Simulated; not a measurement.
# Ga2B2O6, PBE: a self-consistent calculation at fixed positions

Program: an electronic-structure code (development build), plane waves with its own PAW datasets. The cell is strained, with displaced atoms. It was generated, and needn't be a real material.

## Input

Lengths are in Å, energies in eV and positions fractional. Keys for the starting density, mixing and convergence are left out.

```yaml
crystal:
  lattice:
    - [2.341812, 4.058495, -0.00195]
    - [-2.351218, 4.063925, 0.014693]
    - [-0.014099, -2.699855, 4.841561]
  atoms:
    - { symbol: Ga, position: [0.983334, 0.002499, 0.998569] }
    - { symbol: Ga, position: [0.501852, 0.496595, 0.509417] }
    - { symbol: B, position: [0.258078, 0.254197, 0.758785] }
    - { symbol: B, position: [0.737811, 0.76305, 0.244988] }
    - { symbol: O, position: [0.557433, 0.935747, 0.746585] }
    - { symbol: O, position: [0.251653, 0.555161, 0.745727] }
    - { symbol: O, position: [0.9398, 0.244097, 0.742066] }
    - { symbol: O, position: [0.44976, 0.053083, 0.247544] }
    - { symbol: O, position: [0.76786, 0.450472, 0.252599] }
    - { symbol: O, position: [0.038895, 0.759112, 0.247906] }
kpoints:
  mp_grid: { grid: [5, 5, 4], shift: [0.5, 0.5, 0.0] }
magnetization:
  spin_polarized: false
scf:
  occupations: { method: cold, width: 0.0231 }
  lower_state_search: "off"
hamiltonian:
  pseudopotentials: { kind: paw }
  xc: pbe
basis:
  ecutwfc: 420
```

## Result

- Free energy: -11288.0973 eV per cell, -1128.8097 eV per atom (its zero depends on the PAW datasets)
- Energy extrapolated to zero smearing: -11288.0973 eV per cell
- Valence electrons: 68
- k-points at the start of the run: 51
- Spin: not polarised

Electrons near each atom are the smooth valence density's integral over a sphere (radii in Å: Ga 1.40, B 1.15, O 0.95). The spheres may overlap, only waves up to 11 Å⁻¹ are summed, and the values aren't ionic charges.

| Atom | Electrons |
|---|---|
| Ga 1 | 12.49 |
| Ga 2 | 12.50 |
| B 3 | 4.37 |
| B 4 | 5.11 |
| O 5 | 5.85 |
| O 6 | 5.86 |
| O 7 | 5.83 |
| O 8 | 5.91 |
| O 9 | 5.86 |
| O 10 | 5.88 |

Long-wave Fourier components of the smooth valence density, as its integral over the cell times exp(-iG·r), in electrons:

| h k l | d, Å | Re | Im |
|---|---|---|---|
| 0 0 1 | 4.846 | -0.28 | 0.66 |
| 0 1 0 | 3.925 | 0.43 | 0.14 |
| 1 1 -1 | 3.908 | -0.21 | -0.98 |
| 1 0 0 | 3.905 | 0.36 | 2.05 |
| 1 0 -1 | 3.551 | 12.7 | 1.94 |
| 1 1 0 | 3.550 | 12.7 | 0.92 |
| 0 1 -1 | 3.538 | 13.5 | 1.06 |
| 0 1 1 | 2.720 | 21.7 | -0.45 |
| 1 1 -2 | 2.704 | 21.8 | 1.68 |
| 1 0 1 | 2.702 | 21.6 | -0.34 |
| 0 0 2 | 2.423 | -8.60 | -1.62 |
| 1 0 -2 | 2.369 | -0.21 | -0.60 |
| 1 1 1 | 2.368 | -0.17 | 2.34 |
| 0 1 -2 | 2.357 | -0.20 | -1.57 |

This state isn't known to be the ground state.
